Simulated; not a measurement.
# MnCl2, r2SCAN: a self-consistent calculation at fixed positions

Program: an electronic-structure code (development build), plane waves with its own PAW datasets. The cell is a known structure type with other elements put in, at an estimated volume. It was generated, and needn't be a real material.

## Input

Lengths are in Å, energies in eV and positions fractional. Keys for the starting density, mixing and convergence are left out.

```yaml
crystal:
  lattice:
    - [3.645388, 0.0, 0.0]
    - [-1.822694, 3.157002, 0.0]
    - [0.0, 0.0, 5.907056]
  atoms:
    - { symbol: Mn, position: [0.0, 0.0, 0.0] }
    - { symbol: Cl, position: [0.33333, 0.66667, 0.25] }
    - { symbol: Cl, position: [0.66667, 0.33333, 0.75] }
kpoints:
  mp_grid: { grid: [6, 6, 3], shift: [0.0, 0.0, 0.0] }
magnetization:
  spin_polarized: false
scf:
  occupations: { method: methfessel_paxton, width: 0.0113 }
  lower_state_search: "off"
hamiltonian:
  pseudopotentials: { kind: paw }
  xc: r2scan
basis:
  ecutwfc: 500
```

## Result

- Free energy: -6071.9627 eV per cell, -2023.9876 eV per atom (its zero depends on the PAW datasets)
- Energy extrapolated to zero smearing: -6071.9624 eV per cell
- Valence electrons: 29
- k-points at the start of the run: 17
- Spin: not polarised

Electrons near each atom are the smooth valence density's integral over a sphere (radii in Å: Mn 1.40, Cl 1.28). The spheres may overlap, only waves up to 11 Å⁻¹ are summed, and the values aren't ionic charges.

| Atom | Electrons |
|---|---|
| Mn 1 | 13.93 |
| Cl 2 | 6.18 |
| Cl 3 | 6.18 |

Long-wave Fourier components of the smooth valence density, as the integral over the cell of the density times exp(-iG·r), in electrons:

| h k l | d, Å | Re | Im |
|---|---|---|---|
| 0 0 1 | 5.907 | 13.3 | 0.00 |
| 1 0 0 | 3.157 | 6.90 | 0.00 |
| 1 -1 0 | 3.157 | 6.90 | 0.00 |
| 0 1 0 | 3.157 | 6.90 | 0.00 |
| 0 0 2 | 2.954 | 3.46 | 0.00 |
| 1 0 1 | 2.784 | 4.48 | 0.00 |
| 1 0 -1 | 2.784 | 15.2 | 0.00 |
| 1 -1 1 | 2.784 | 15.2 | 0.00 |
| 1 -1 -1 | 2.784 | 4.48 | 0.00 |
| 0 1 1 | 2.784 | 15.2 | 0.00 |
| 0 1 -1 | 2.784 | 4.48 | 0.00 |
| 0 1 2 | 2.157 | 9.90 | 0.00 |
| 0 1 -2 | 2.157 | 9.84 | 0.00 |
| 1 0 2 | 2.157 | 9.84 | 0.00 |

This state isn't known to be the ground state. Spin polarisation was switched off, and a magnetic state may lie much lower.
